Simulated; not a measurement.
# V2W2, PBE: a self-consistent calculation at fixed positions

Program: an electronic-structure code (development build), plane waves with its own PAW datasets. The cell is disordered. It was generated, and needn't be a real material.

## Input

Lengths are in Å, energies in eV and positions fractional. Keys for the starting density, mixing and convergence are left out.

```yaml
crystal:
  lattice:
    - [5.290073, 0.273172, 0.745132]
    - [-0.431924, 3.33493, -0.09971]
    - [-0.70826, 0.276602, 4.15309]
  atoms:
    - { symbol: V, position: [0.663686, 0.691671, 0.97444] }
    - { symbol: V, position: [0.421992, 0.074475, 0.473247] }
    - { symbol: W, position: [0.164415, 0.696876, 0.991069] }
    - { symbol: W, position: [0.919246, 0.022626, 0.467876] }
kpoints:
  mp_grid: { grid: [4, 5, 4], shift: [0.5, 0.5, 0.0] }
magnetization:
  spin_polarized: false
scf:
  occupations: { method: fermi_dirac }
  lower_state_search: "off"
hamiltonian:
  pseudopotentials: { kind: paw }
  xc: pbe
basis:
  ecutwfc: 420
```

## Result

- Free energy: -26591.0716 eV per cell, -6647.7679 eV per atom (its zero depends on the PAW datasets)
- Energy extrapolated to zero smearing: -26590.9721 eV per cell
- Valence electrons: 54
- k-points at the start of the run: 40
- Spin: not polarised

Electrons near each atom are the smooth valence density's integral over a sphere (radii in Å: V 1.40, W 1.40). The spheres may overlap, only waves up to 11 Å⁻¹ are summed, and the values aren't ionic charges.

| Atom | Electrons |
|---|---|
| V 1 | 12.12 |
| V 2 | 12.08 |
| W 3 | 12.30 |
| W 4 | 12.32 |

Long-wave Fourier components of the smooth valence density, as its integral over the cell times exp(-iG·r), in electrons:

| h k l | d, Å | Re | Im |
|---|---|---|---|
| 1 0 0 | 5.331 | 0.05 | 0.10 |
| 0 0 1 | 4.214 | 0.19 | -1.51 |
| 0 1 0 | 3.348 | 10.4 | 11.1 |
| 1 0 -1 | 3.340 | 1.15 | 1.43 |
| 1 0 1 | 3.273 | -0.33 | 0.28 |
| 1 -1 0 | 2.942 | 2.06 | -2.42 |
| 1 1 0 | 2.739 | -2.21 | 1.04 |
| 0 1 1 | 2.695 | -19.9 | 14.4 |
| 2 0 0 | 2.665 | 0.99 | -0.58 |
| 0 1 -1 | 2.553 | -14.5 | 19.1 |
| 1 -1 -1 | 2.484 | 1.41 | 1.86 |
| 1 -1 1 | 2.347 | 0.82 | 3.05 |
| 1 1 1 | 2.334 | 2.09 | -3.22 |
| 2 0 -1 | 2.274 | -14.2 | -17.5 |

This state isn't known to be the ground state.
